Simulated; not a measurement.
# Mo4B2, PBE: a self-consistent calculation at fixed positions

Program: an electronic-structure code (development build), plane waves with its own PAW datasets. The cell is disordered. It was generated, and needn't be a real material.

## Input

Lengths are in Å, energies in eV and positions fractional. Keys for the starting density, mixing and convergence are left out.

```yaml
crystal:
  lattice:
    - [4.059986, 0.455334, -0.156063]
    - [0.05343, 4.221349, 0.170756]
    - [-0.34076, 0.101815, 4.914598]
  atoms:
    - { symbol: Mo, position: [0.829139, 0.082694, 0.047872] }
    - { symbol: Mo, position: [0.794925, 0.595456, 0.731396] }
    - { symbol: Mo, position: [0.244371, 0.98861, 0.681474] }
    - { symbol: Mo, position: [0.405974, 0.749255, 0.228671] }
    - { symbol: B, position: [0.937261, 0.628845, 0.318543] }
    - { symbol: B, position: [0.296516, 0.392829, 0.937491] }
kpoints:
  mp_grid: { grid: [5, 4, 4], shift: [0.5, 0.5, 0.5] }
magnetization:
  spin_polarized: false
scf:
  occupations: { method: fermi_dirac }
  lower_state_search: "off"
hamiltonian:
  pseudopotentials: { kind: paw }
  xc: pbe
basis:
  ecutwfc: 420
```

## Result

- Free energy: -20132.2563 eV per cell, -3355.3760 eV per atom (its zero depends on the PAW datasets)
- Energy extrapolated to zero smearing: -20132.1800 eV per cell
- Valence electrons: 62
- k-points at the start of the run: 40
- Spin: not polarised

Electrons near each atom are the smooth valence density's integral over a sphere (radii in Å: Mo 1.40, B 1.15). The spheres may overlap, only waves up to 11 Å⁻¹ are summed, and the values aren't ionic charges.

| Atom | Electrons |
|---|---|
| Mo 1 | 13.03 |
| Mo 2 | 13.03 |
| Mo 3 | 12.90 |
| Mo 4 | 13.16 |
| B 5 | 3.05 |
| B 6 | 2.96 |

Long-wave Fourier components of the smooth valence density, as the integral over the cell of the density times exp(-iG·r), in electrons:

| h k l | d, Å | Re | Im |
|---|---|---|---|
| 0 0 1 | 4.887 | 7.26 | 5.62 |
| 0 1 0 | 4.182 | 7.53 | 11.8 |
| 1 0 0 | 4.032 | 0.86 | 1.71 |
| 0 1 1 | 3.300 | 7.04 | -5.96 |
| 1 0 -1 | 3.298 | 3.20 | 0.42 |
| 1 1 0 | 3.111 | 4.07 | -13.4 |
| 0 1 -1 | 3.068 | 0.40 | -3.97 |
| 1 0 1 | 2.951 | -0.25 | 13.0 |
| 1 -1 0 | 2.731 | -1.54 | -1.22 |
| 1 1 -1 | 2.663 | 0.45 | 15.9 |
| 1 1 1 | 2.587 | 11.8 | -2.46 |
| 1 -1 -1 | 2.522 | -17.3 | 5.10 |
| 0 0 2 | 2.444 | -10.6 | -9.44 |
| 1 -1 1 | 2.267 | 15.3 | 14.2 |

This state isn't known to be the ground state.
